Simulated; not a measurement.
# La2Au6, BLYP: a self-consistent calculation at fixed positions

Program: an electronic-structure code (development build), plane waves with its own PAW datasets. The cell is a known structure type with other elements put in, at an estimated volume. It was generated, and needn't be a real material.

## Input

Lengths are in Å, energies in eV and positions fractional. Keys for the starting density, mixing and convergence are left out.

```yaml
crystal:
  lattice:
    - [6.200959, 0.0, 0.0]
    - [0.0, 5.110088, 0.0]
    - [0.0, 0.0, 5.264594]
  atoms:
    - { symbol: La, position: [0.0, 0.0, 0.655] }
    - { symbol: La, position: [0.5, 0.5, 0.345] }
    - { symbol: Au, position: [0.25, 0.0, 0.155] }
    - { symbol: Au, position: [0.75, 0.0, 0.155] }
    - { symbol: Au, position: [0.75, 0.5, 0.845] }
    - { symbol: Au, position: [0.25, 0.5, 0.845] }
    - { symbol: Au, position: [0.0, 0.5, 0.345] }
    - { symbol: Au, position: [0.5, 0.0, 0.655] }
kpoints:
  mp_grid: { grid: [3, 4, 4], shift: [0.0, 0.5, 0.5] }
magnetization:
  spin_polarized: false
scf:
  occupations: { method: fermi_dirac }
  lower_state_search: "off"
hamiltonian:
  pseudopotentials: { kind: paw }
  xc: blyp
basis:
  ecutwfc: 420
```

## Result

- Free energy: -91599.2988 eV per cell, -11449.9124 eV per atom (its zero depends on the PAW datasets)
- Energy extrapolated to zero smearing: -91599.2590 eV per cell
- Valence electrons: 136
- k-points at the start of the run: 8
- Spin: not polarised

Electrons near each atom are the smooth valence density's integral over a sphere (radii in Å: La 1.40, Au 1.40). The spheres may overlap, only waves up to 11 Å⁻¹ are summed, and the values aren't ionic charges.

| Atom | Electrons |
|---|---|
| La 1 | 8.32 |
| La 2 | 8.32 |
| Au 3 | 17.91 |
| Au 4 | 17.91 |
| Au 5 | 17.91 |
| Au 6 | 17.91 |
| Au 7 | 17.90 |
| Au 8 | 17.90 |

Long-wave Fourier components of the smooth valence density, as its integral over the cell times exp(-iG·r), in electrons:

| h k l | d, Å | Re | Im |
|---|---|---|---|
| 0 0 1 | 5.265 | 9.52 | 0.00 |
| 1 0 1 | 4.013 | 0.00 | -13.9 |
| 1 0 -1 | 4.013 | 0.00 | 13.9 |
| 1 1 0 | 3.944 | -16.7 | 0.00 |
| 1 -1 0 | 3.944 | -16.7 | 0.00 |
| 0 1 1 | 3.667 | 0.00 | -13.8 |
| 0 1 -1 | 3.667 | 0.00 | 13.8 |
| 1 1 1 | 3.156 | 8.93 | 0.00 |
| 1 1 -1 | 3.156 | 8.93 | 0.00 |
| 1 -1 1 | 3.156 | 8.93 | 0.00 |
| 1 -1 -1 | 3.156 | 8.93 | 0.00 |
| 2 0 0 | 3.100 | -15.6 | 0.00 |
| 2 0 1 | 2.672 | -39.0 | 0.00 |
| 2 0 -1 | 2.672 | -39.0 | 0.00 |

This state isn't known to be the ground state.
